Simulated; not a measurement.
# Cr4Cu2, PBE: a self-consistent calculation at fixed positions

Program: an electronic-structure code (development build), plane waves with its own PAW datasets. The cell is a known structure type with other elements put in, then strained and with its atoms displaced. It was generated, and needn't be a real material.

## Input

Lengths are in Å, energies in eV and positions fractional. Keys for the starting density, mixing and convergence are left out.

```yaml
crystal:
  lattice:
    - [3.328851, -0.019455, -0.053164]
    - [-0.019455, 3.289032, 0.101497]
    - [-0.093883, 0.179236, 5.786858]
  atoms:
    - { symbol: Cr, position: [0.974764, 0.000434, 3.1e-05] }
    - { symbol: Cr, position: [0.514356, 0.515382, 0.989458] }
    - { symbol: Cr, position: [0.505814, 0.994528, 0.670245] }
    - { symbol: Cr, position: [0.01303, 0.501074, 0.326215] }
    - { symbol: Cu, position: [0.499466, 0.014948, 0.263383] }
    - { symbol: Cu, position: [0.002656, 0.502063, 0.733733] }
kpoints:
  mp_grid: { grid: [5, 6, 3], shift: [0.5, 0.5, 0.0] }
magnetization:
  spin_polarized: false
scf:
  occupations: { method: fermi_dirac }
  lower_state_search: "off"
hamiltonian:
  pseudopotentials: { kind: paw }
  xc: pbe
basis:
  ecutwfc: 420
```

## Result

- Free energy: -26755.2465 eV per cell, -4459.2077 eV per atom (its zero depends on the PAW datasets)
- Energy extrapolated to zero smearing: -26755.1355 eV per cell
- Valence electrons: 94
- k-points at the start of the run: 45
- Spin: not polarised

Electrons near each atom are the smooth valence density's integral over a sphere (radii in Å: Cr 1.40, Cu 1.40). The spheres may overlap, only waves up to 11 Å⁻¹ are summed, and the values aren't ionic charges.

| Atom | Electrons |
|---|---|
| Cr 1 | 14.75 |
| Cr 2 | 14.77 |
| Cr 3 | 13.89 |
| Cr 4 | 13.83 |
| Cu 5 | 19.79 |
| Cu 6 | 19.86 |

Long-wave Fourier components of the smooth valence density, as its integral over the cell times exp(-iG·r), in electrons:

| h k l | d, Å | Re | Im |
|---|---|---|---|
| 0 0 1 | 5.776 | 9.90 | 0.66 |
| 1 0 0 | 3.327 | -0.12 | 1.77 |
| 0 1 0 | 3.284 | -0.02 | 0.15 |
| 0 1 1 | 2.934 | -1.68 | -12.0 |
| 1 0 -1 | 2.924 | 0.72 | -9.13 |
| 0 0 2 | 2.888 | -20.0 | 0.48 |
| 1 0 1 | 2.845 | -0.94 | 14.1 |
| 0 1 -1 | 2.782 | 1.91 | 13.5 |
| 1 -1 0 | 2.349 | -25.3 | 1.25 |
| 1 1 0 | 2.325 | -25.3 | 1.97 |
| 0 1 2 | 2.238 | 0.64 | -7.11 |
| 1 -1 -1 | 2.229 | 25.0 | 0.32 |
| 1 0 -2 | 2.216 | -0.75 | -4.26 |
| 1 1 1 | 2.173 | 24.4 | -0.14 |

This state isn't known to be the ground state.
